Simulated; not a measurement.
# Cu2Al2Br8, PBE: a self-consistent calculation at fixed positions

Program: an electronic-structure code (development build), plane waves with its own PAW datasets. The cell is strained, with displaced atoms. It was generated, and needn't be a real material.

## Input

Lengths are in Å, energies in eV and positions fractional. Keys for the starting density, mixing and convergence are left out.

```yaml
crystal:
  lattice:
    - [5.751962, 0.132877, -0.039541]
    - [0.132877, 5.709801, -0.013476]
    - [-0.073152, -0.024931, 10.60431]
  atoms:
    - { symbol: Cu, position: [0.493204, 0.495271, 0.485518] }
    - { symbol: Cu, position: [0.505064, 0.477835, 0.002782] }
    - { symbol: Al, position: [0.495627, 0.99469, 0.23568] }
    - { symbol: Al, position: [0.981983, 0.514314, 0.742835] }
    - { symbol: Br, position: [0.747552, 0.221787, 0.374781] }
    - { symbol: Br, position: [0.231896, 0.277892, 0.61704] }
    - { symbol: Br, position: [0.271068, 0.772411, 0.378471] }
    - { symbol: Br, position: [0.758591, 0.765062, 0.644516] }
    - { symbol: Br, position: [0.745431, 0.767468, 0.124602] }
    - { symbol: Br, position: [0.229088, 0.753589, 0.878538] }
    - { symbol: Br, position: [0.256606, 0.245518, 0.120664] }
    - { symbol: Br, position: [0.787572, 0.267524, 0.879202] }
kpoints:
  mp_grid: { grid: [3, 3, 2], shift: [0.5, 0.0, 0.5] }
magnetization:
  spin_polarized: false
scf:
  occupations: { method: fermi_dirac }
  lower_state_search: "off"
hamiltonian:
  pseudopotentials: { kind: paw }
  xc: pbe
basis:
  ecutwfc: 420
```

## Result

- Free energy: -36600.4390 eV per cell, -3050.0366 eV per atom (its zero depends on the PAW datasets)
- Energy extrapolated to zero smearing: -36600.4390 eV per cell
- Valence electrons: 100
- k-points at the start of the run: 9
- Spin: not polarised

Electrons near each atom are the smooth valence density's integral over a sphere (radii in Å: Cu 1.40, Al 1.40, Br 1.40). The spheres may overlap, only waves up to 11 Å⁻¹ are summed, and the values aren't ionic charges.

| Atom | Electrons |
|---|---|
| Cu 1 | 18.52 |
| Cu 2 | 18.48 |
| Al 3 | 2.37 |
| Al 4 | 2.46 |
| Br 5 | 6.12 |
| Br 6 | 6.15 |
| Br 7 | 6.18 |
| Br 8 | 6.19 |
| Br 9 | 6.18 |
| Br 10 | 6.11 |
| Br 11 | 6.19 |
| Br 12 | 6.16 |

Long-wave Fourier components of the smooth valence density, as the integral over the cell of the density times exp(-iG·r), in electrons:

| h k l | d, Å | Re | Im |
|---|---|---|---|
| 0 0 1 | 10.604 | 0.82 | -1.66 |
| 1 0 0 | 5.747 | -33.2 | -0.08 |
| 0 1 0 | 5.705 | -33.1 | -2.59 |
| 0 0 2 | 5.302 | 31.1 | 2.38 |
| 1 0 -1 | 5.082 | 1.28 | -5.76 |
| 0 1 -1 | 5.033 | 0.56 | 1.82 |
| 1 0 1 | 5.024 | 0.20 | 9.26 |
| 0 1 1 | 5.015 | -1.19 | -4.70 |
| 1 1 0 | 4.146 | 29.9 | 2.85 |
| 1 -1 0 | 3.958 | 30.0 | -0.58 |
| 1 0 -2 | 3.924 | -31.8 | -0.29 |
| 0 1 -2 | 3.892 | -31.5 | -2.55 |
| 1 1 -1 | 3.878 | -0.46 | 1.92 |
| 0 1 2 | 3.876 | -31.7 | -6.00 |

This state isn't known to be the ground state.
